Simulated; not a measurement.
# CuCl2Ca2O2, r2SCAN +U: a self-consistent calculation at fixed positions

Program: an electronic-structure code (development build), plane waves with its own PAW datasets. The cell is disordered. It was generated, and needn't be a real material.

## Input

Lengths are in Å, energies in eV and positions fractional. Keys for the starting density, mixing and convergence are left out.

```yaml
crystal:
  lattice:
    - [4.253064, 0.314446, 0.312935]
    - [0.451701, 5.803457, -0.706853]
    - [-0.933785, 0.119939, 4.578601]
  atoms:
    - { symbol: Cu, position: [0.939135, 0.426871, 0.492445] }
    - { symbol: Cl, position: [0.778401, 0.211959, 0.860537] }
    - { symbol: Cl, position: [0.285222, 0.589807, 0.2142] }
    - { symbol: Ca, position: [0.209052, 0.8335, 0.741313] }
    - { symbol: Ca, position: [0.492903, 0.106654, 0.312422] }
    - { symbol: O, position: [0.215143, 0.324208, 0.902857] }
    - { symbol: O, position: [0.775787, 0.645064, 0.897243] }
kpoints:
  mp_grid: { grid: [4, 3, 4], shift: [0.5, 0.5, 0.5] }
magnetization:
  spin_polarized: true
  magnetic_field: -2.07
scf:
  occupations: { method: fermi_dirac, width: 0.0269 }
hamiltonian:
  pseudopotentials: { kind: paw }
  xc: r2scan
  hubbard:
    projectors: all-electron-ortho-atomic
    sites: [{ species: Cu, l: d, u: 2.64, j: 0.93 }]
basis:
  ecutwfc: 500
```

## Result

- Free energy: -13576.8814 eV per cell, -1939.5545 eV per atom (its zero depends on the PAW datasets)
- Energy extrapolated to zero smearing: -13576.8801 eV per cell
- Valence electrons: 65
- k-points at the start of the run: 24
- Spin: collinear
- Total spin moment of the cell: about -1.0 μB

Electrons near each atom are the smooth valence density's integral over a sphere (radii in Å: Cu 1.40, Cl 1.28, Ca 1.40, O 0.95). The spheres may overlap, only waves up to 11 Å⁻¹ are summed, and the values aren't ionic charges. The spin moments are the program's own, from other spheres that don't overlap.

| Atom | Electrons | Spin moment, μB |
|---|---|---|
| Cu 1 | 18.37 | -0.01 |
| Cl 2 | 6.35 | -0.14 |
| Cl 3 | 6.33 | -0.05 |
| Ca 4 | 8.52 | -0.01 |
| Ca 5 | 8.43 | 0.00 |
| O 6 | 5.54 | -0.63 |
| O 7 | 5.52 | -0.04 |

Eigenvalues of the Hubbard occupation matrices (spin up; spin down):

- Cu 1 3d: 0.95 0.98 0.99 0.99 0.99; 0.96 0.98 0.99 0.99 0.99

Long-wave Fourier components of the smooth valence density, as the integral over the cell of the density times exp(-iG·r), in electrons:

| h k l | d, Å | Re | Im |
|---|---|---|---|
| 0 1 0 | 5.781 | -14.9 | -8.67 |
| 0 0 1 | 4.618 | -6.64 | 5.21 |
| 1 0 0 | 4.207 | 11.7 | -0.67 |
| 0 1 -1 | 3.782 | 11.7 | 4.95 |
| 1 1 0 | 3.631 | -11.2 | -7.44 |
| 0 1 1 | 3.456 | 3.68 | 6.14 |
| 1 0 -1 | 3.299 | -8.98 | -12.2 |
| 1 -1 0 | 3.211 | -21.4 | -2.23 |
| 1 1 -1 | 3.096 | 0.26 | 4.19 |
| 1 0 1 | 2.950 | -10.5 | 4.55 |
| 0 2 0 | 2.890 | 1.74 | 5.30 |
| 1 -1 -1 | 2.679 | 15.8 | -1.80 |
| 1 1 1 | 2.662 | 12.4 | 13.9 |
| 1 -1 1 | 2.595 | 20.7 | 4.37 |

This state isn't known to be the ground state.
